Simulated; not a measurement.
# RhFe3N, r2SCAN: a self-consistent calculation at fixed positions

Program: an electronic-structure code (development build), plane waves with its own PAW datasets. The cell is a known structure type with other elements put in, at an estimated volume. It was generated, and needn't be a real material.

## Input

Lengths are in Å, energies in eV and positions fractional. Keys for the starting density, mixing and convergence are left out.

```yaml
crystal:
  lattice:
    - [3.871986, 0.0, 0.0]
    - [0.0, 3.871986, 0.0]
    - [0.0, 0.0, 3.871986]
  atoms:
    - { symbol: Rh, position: [0.0, 0.0, 0.0] }
    - { symbol: Fe, position: [0.0, 0.5, 0.5] }
    - { symbol: Fe, position: [0.5, 0.0, 0.5] }
    - { symbol: Fe, position: [0.5, 0.5, 0.0] }
    - { symbol: "N", position: [0.5, 0.5, 0.5] }
kpoints:
  mp_grid: { grid: [5, 5, 5], shift: [0.5, 0.5, 0.5] }
magnetization:
  spin_polarized: false
scf:
  occupations: { method: fermi_dirac, width: 0.0413 }
  lower_state_search: "off"
hamiltonian:
  pseudopotentials: { kind: paw }
  xc: r2scan
basis:
  ecutwfc: 500
```

## Result

- Free energy: -20254.8214 eV per cell, -4050.9643 eV per atom (its zero depends on the PAW datasets)
- Energy extrapolated to zero smearing: -20254.7906 eV per cell
- Valence electrons: 70
- k-points at the start of the run: 10
- Spin: not polarised

Electrons near each atom are the smooth valence density's integral over a sphere (radii in Å: Rh 1.40, Fe 1.40, N 1.02). The spheres may overlap, only waves up to 11 Å⁻¹ are summed, and the values aren't ionic charges.

| Atom | Electrons |
|---|---|
| Rh 1 | 16.21 |
| Fe 2 | 16.10 |
| Fe 3 | 16.10 |
| Fe 4 | 16.10 |
| N 5 | 5.14 |

Long-wave Fourier components of the smooth valence density, as its integral over the cell times exp(-iG·r), in electrons:

| h k l | d, Å | Re | Im |
|---|---|---|---|
| 0 0 1 | 3.872 | -3.98 | 0.00 |
| 0 1 0 | 3.872 | -3.98 | 0.00 |
| 1 0 0 | 3.872 | -3.98 | 0.00 |
| 0 1 1 | 2.738 | 2.07 | 0.00 |
| 0 1 -1 | 2.738 | 2.07 | 0.00 |
| 1 0 1 | 2.738 | 2.07 | 0.00 |
| 1 0 -1 | 2.738 | 2.07 | 0.00 |
| 1 1 0 | 2.738 | 2.07 | 0.00 |
| 1 -1 0 | 2.738 | 2.07 | 0.00 |
| 1 1 1 | 2.236 | 33.1 | 0.00 |
| 1 1 -1 | 2.236 | 33.1 | 0.00 |
| 1 -1 1 | 2.236 | 33.1 | 0.00 |
| 1 -1 -1 | 2.236 | 33.1 | 0.00 |
| 0 0 2 | 1.936 | 32.6 | 0.00 |

This state isn't known to be the ground state.
